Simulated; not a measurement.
# O8Zn2Ag4Ge2, PBE: a self-consistent calculation at fixed positions

Program: an electronic-structure code (development build), plane waves with its own PAW datasets. The cell is strained, with displaced atoms. It was generated, and needn't be a real material.

## Input

Lengths are in Å, energies in eV and positions fractional. Keys for the starting density, mixing and convergence are left out.

```yaml
crystal:
  lattice:
    - [7.337682, 0.011133, -0.040318]
    - [0.008764, 5.763645, 0.028521]
    - [-0.006805, 0.028002, 5.677468]
  atoms:
    - { symbol: O, position: [0.276004, 0.769937, 0.355858] }
    - { symbol: O, position: [0.752084, 0.217405, 0.833972] }
    - { symbol: Zn, position: [0.025385, 0.18801, 0.975055] }
    - { symbol: Zn, position: [0.518856, 0.820691, 0.51065] }
    - { symbol: O, position: [0.73481, 0.691843, 0.453386] }
    - { symbol: O, position: [0.227293, 0.346059, 0.921993] }
    - { symbol: O, position: [0.530088, 0.111438, 0.386609] }
    - { symbol: O, position: [0.008504, 0.895204, 0.873586] }
    - { symbol: Ag, position: [0.711695, 0.697598, 0.95723] }
    - { symbol: Ag, position: [0.244272, 0.287319, 0.510848] }
    - { symbol: Ge, position: [0.24085, 0.640727, 0.067653] }
    - { symbol: Ge, position: [0.728766, 0.354078, 0.523452] }
    - { symbol: O, position: [0.935841, 0.166736, 0.330325] }
    - { symbol: O, position: [0.436576, 0.828654, 0.842198] }
    - { symbol: Ag, position: [0.488666, 0.190936, 0.004984] }
    - { symbol: Ag, position: [0.992992, 0.783977, 0.545886] }
kpoints:
  mp_grid: { grid: [3, 3, 3], shift: [0.0, 0.0, 0.5] }
magnetization:
  spin_polarized: false
scf:
  occupations: { method: fermi_dirac }
  lower_state_search: "off"
hamiltonian:
  pseudopotentials: { kind: paw }
  xc: pbe
basis:
  ecutwfc: 420
```

## Result

- Free energy: -50117.6554 eV per cell, -3132.3535 eV per atom (its zero depends on the PAW datasets)
- Energy extrapolated to zero smearing: -50117.6085 eV per cell
- Valence electrons: 176
- k-points at the start of the run: 14
- Spin: not polarised

Electrons near each atom are the smooth valence density's integral over a sphere (radii in Å: O 0.95, Zn 1.40, Ag 1.40, Ge 1.40). The spheres may overlap, only waves up to 11 Å⁻¹ are summed, and the values aren't ionic charges.

| Atom | Electrons |
|---|---|
| O 1 | 5.60 |
| O 2 | 5.55 |
| Zn 3 | 12.21 |
| Zn 4 | 12.38 |
| O 5 | 5.67 |
| O 6 | 5.70 |
| O 7 | 5.59 |
| O 8 | 5.61 |
| Ag 9 | 17.88 |
| Ag 10 | 17.84 |
| Ge 11 | 13.13 |
| Ge 12 | 12.93 |
| O 13 | 5.46 |
| O 14 | 5.54 |
| Ag 15 | 18.08 |
| Ag 16 | 18.22 |

Long-wave Fourier components of the smooth valence density, as the integral over the cell of the density times exp(-iG·r), in electrons:

| h k l | d, Å | Re | Im |
|---|---|---|---|
| 1 0 0 | 7.338 | -5.06 | -0.55 |
| 0 1 0 | 5.763 | 4.74 | 0.39 |
| 0 0 1 | 5.677 | -1.93 | 10.5 |
| 1 1 0 | 4.539 | -11.7 | 6.30 |
| 1 -1 0 | 4.526 | 9.12 | -4.61 |
| 1 0 -1 | 4.505 | 0.84 | -6.93 |
| 1 0 1 | 4.476 | -18.3 | 1.78 |
| 0 1 1 | 4.065 | -2.07 | -3.94 |
| 0 1 -1 | 4.025 | 2.53 | -7.01 |
| 2 0 0 | 3.669 | -4.19 | -9.20 |
| 1 -1 -1 | 3.560 | -2.67 | -0.59 |
| 1 1 1 | 3.552 | 4.19 | -1.45 |
| 1 1 -1 | 3.539 | -0.34 | 7.10 |
| 1 -1 1 | 3.518 | 7.38 | 20.2 |

This state isn't known to be the ground state.
